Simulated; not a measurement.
# Sr2Ge4Cd4, r2SCAN: a self-consistent calculation at fixed positions

Program: an electronic-structure code (development build), plane waves with its own PAW datasets. The cell is strained, with displaced atoms. It was generated, and needn't be a real material.

## Input

Lengths are in Å, energies in eV and positions fractional. Keys for the starting density, mixing and convergence are left out.

```yaml
crystal:
  lattice:
    - [-2.344359, 2.351629, 6.017453]
    - [4.704654, 0.004949, 0.004308]
    - [0.009898, 9.427375, -0.004298]
  atoms:
    - { symbol: Sr, position: [0.013426, 0.03164, 0.992169] }
    - { symbol: Sr, position: [0.001318, 0.005666, 0.49307] }
    - { symbol: Ge, position: [0.825015, 0.484195, 0.28202] }
    - { symbol: Ge, position: [0.778182, 0.371683, 0.821985] }
    - { symbol: Ge, position: [0.174873, 0.574636, 0.208608] }
    - { symbol: Ge, position: [0.214773, 0.615955, 0.704054] }
    - { symbol: Cd, position: [0.483216, 0.259277, 0.636691] }
    - { symbol: Cd, position: [0.489638, 0.237528, 0.121667] }
    - { symbol: Cd, position: [0.453306, 0.724144, 0.897156] }
    - { symbol: Cd, position: [0.515322, 0.730469, 0.373062] }
kpoints:
  mp_grid: { grid: [3, 4, 2], shift: [0.5, 0.0, 0.5] }
magnetization:
  spin_polarized: false
scf:
  occupations: { method: gaussian, width: 0.0871 }
  lower_state_search: "off"
hamiltonian:
  pseudopotentials: { kind: paw }
  xc: r2scan
basis:
  ecutwfc: 500
```

## Result

- Free energy: -57396.5690 eV per cell, -5739.6569 eV per atom (its zero depends on the PAW datasets)
- Energy extrapolated to zero smearing: -57396.5593 eV per cell
- Valence electrons: 156
- k-points at the start of the run: 12
- Spin: not polarised

Electrons near each atom are the smooth valence density's integral over a sphere (radii in Å: Sr 1.40, Ge 1.40, Cd 1.40). The spheres may overlap, only waves up to 11 Å⁻¹ are summed, and the values aren't ionic charges.

| Atom | Electrons |
|---|---|
| Sr 1 | 7.97 |
| Sr 2 | 7.95 |
| Ge 3 | 13.11 |
| Ge 4 | 12.80 |
| Ge 5 | 13.11 |
| Ge 6 | 12.85 |
| Cd 7 | 18.67 |
| Cd 8 | 18.68 |
| Cd 9 | 18.69 |
| Cd 10 | 18.67 |

Long-wave Fourier components of the smooth valence density, as its integral over the cell times exp(-iG·r), in electrons:

| h k l | d, Å | Re | Im |
|---|---|---|---|
| 0 0 1 | 8.781 | 6.00 | -2.03 |
| 1 0 1 | 6.109 | 3.80 | -6.90 |
| 1 0 0 | 6.021 | -38.5 | -7.07 |
| 0 0 2 | 4.391 | -22.2 | 2.35 |
| 1 0 2 | 4.388 | -26.1 | 2.07 |
| 0 1 0 | 4.385 | -30.0 | 1.65 |
| 1 -1 0 | 4.379 | -17.9 | -2.01 |
| 1 0 -1 | 4.291 | -7.01 | 3.20 |
| 0 1 1 | 4.151 | 6.29 | -0.79 |
| 1 -1 1 | 4.142 | -9.68 | -3.96 |
| 0 1 -1 | 3.729 | -7.25 | -8.31 |
| 1 -1 -1 | 3.729 | -7.13 | 3.92 |
| 0 1 2 | 3.333 | -6.45 | -4.56 |
| 1 -1 2 | 3.326 | -8.44 | 6.92 |

This state isn't known to be the ground state.
